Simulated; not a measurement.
# N6La3V2, PBE: a self-consistent calculation at fixed positions

Program: an electronic-structure code (development build), plane waves with its own PAW datasets. The cell is strained, with displaced atoms. It was generated, and needn't be a real material.

## Input

Lengths are in Å, energies in eV and positions fractional. Keys for the starting density, mixing and convergence are left out.

```yaml
crystal:
  lattice:
    - [0.039987, 3.930082, 0.012279]
    - [3.830906, 0.039987, -0.048086]
    - [2.059911, 1.953252, -10.23959]
  atoms:
    - { symbol: "N", position: [0.876882, 0.437495, 0.178024] }
    - { symbol: "N", position: [0.382414, 0.860424, 0.176637] }
    - { symbol: "N", position: [0.107515, 0.563774, 0.799338] }
    - { symbol: "N", position: [0.538361, 0.056901, 0.815752] }
    - { symbol: La, position: [0.997242, 0.944025, 0.998945] }
    - { symbol: V, position: [0.398591, 0.356733, 0.192782] }
    - { symbol: V, position: [0.61323, 0.576138, 0.789573] }
    - { symbol: "N", position: [0.343364, 0.287703, 0.382274] }
    - { symbol: "N", position: [0.703864, 0.731188, 0.617403] }
    - { symbol: La, position: [0.832432, 0.834218, 0.351427] }
    - { symbol: La, position: [0.192067, 0.160117, 0.619533] }
kpoints:
  mp_grid: { grid: [5, 5, 2], shift: [0.5, 0.5, 0.5] }
magnetization:
  spin_polarized: false
scf:
  occupations: { method: fermi_dirac }
  lower_state_search: "off"
hamiltonian:
  pseudopotentials: { kind: paw }
  xc: pbe
basis:
  ecutwfc: 420
```

## Result

- Free energy: -26891.6692 eV per cell, -2444.6972 eV per atom (its zero depends on the PAW datasets)
- Energy extrapolated to zero smearing: -26891.6151 eV per cell
- Valence electrons: 89
- k-points at the start of the run: 25
- Spin: not polarised

Electrons near each atom are the smooth valence density's integral over a sphere (radii in Å: N 1.02, La 1.40, V 1.40). The spheres may overlap, only waves up to 11 Å⁻¹ are summed, and the values aren't ionic charges.

| Atom | Electrons |
|---|---|
| N 1 | 4.93 |
| N 2 | 4.94 |
| N 3 | 4.86 |
| N 4 | 4.87 |
| La 5 | 8.29 |
| V 6 | 13.36 |
| V 7 | 13.55 |
| N 8 | 4.81 |
| N 9 | 4.90 |
| La 10 | 8.30 |
| La 11 | 8.31 |

Long-wave Fourier components of the smooth valence density, as its integral over the cell times exp(-iG·r), in electrons:

| h k l | d, Å | Re | Im |
|---|---|---|---|
| 0 0 1 | 10.219 | 4.71 | -0.37 |
| 0 0 2 | 5.110 | -23.3 | -3.35 |
| 1 0 0 | 3.864 | -8.62 | -0.70 |
| 1 0 1 | 3.854 | -7.10 | -0.57 |
| 0 1 1 | 3.781 | -10.1 | -0.01 |
| 0 1 0 | 3.747 | -5.66 | 0.72 |
| 1 0 -1 | 3.414 | 6.91 | 0.11 |
| 0 0 3 | 3.406 | -10.8 | -2.09 |
| 1 0 2 | 3.394 | 8.09 | -1.09 |
| 0 1 2 | 3.374 | 10.2 | 1.34 |
| 0 1 -1 | 3.303 | 6.47 | 2.63 |
| 1 0 -2 | 2.842 | 18.5 | -1.17 |
| 0 1 3 | 2.830 | 19.2 | 8.80 |
| 1 0 3 | 2.824 | 19.1 | 4.71 |

This state isn't known to be the ground state.
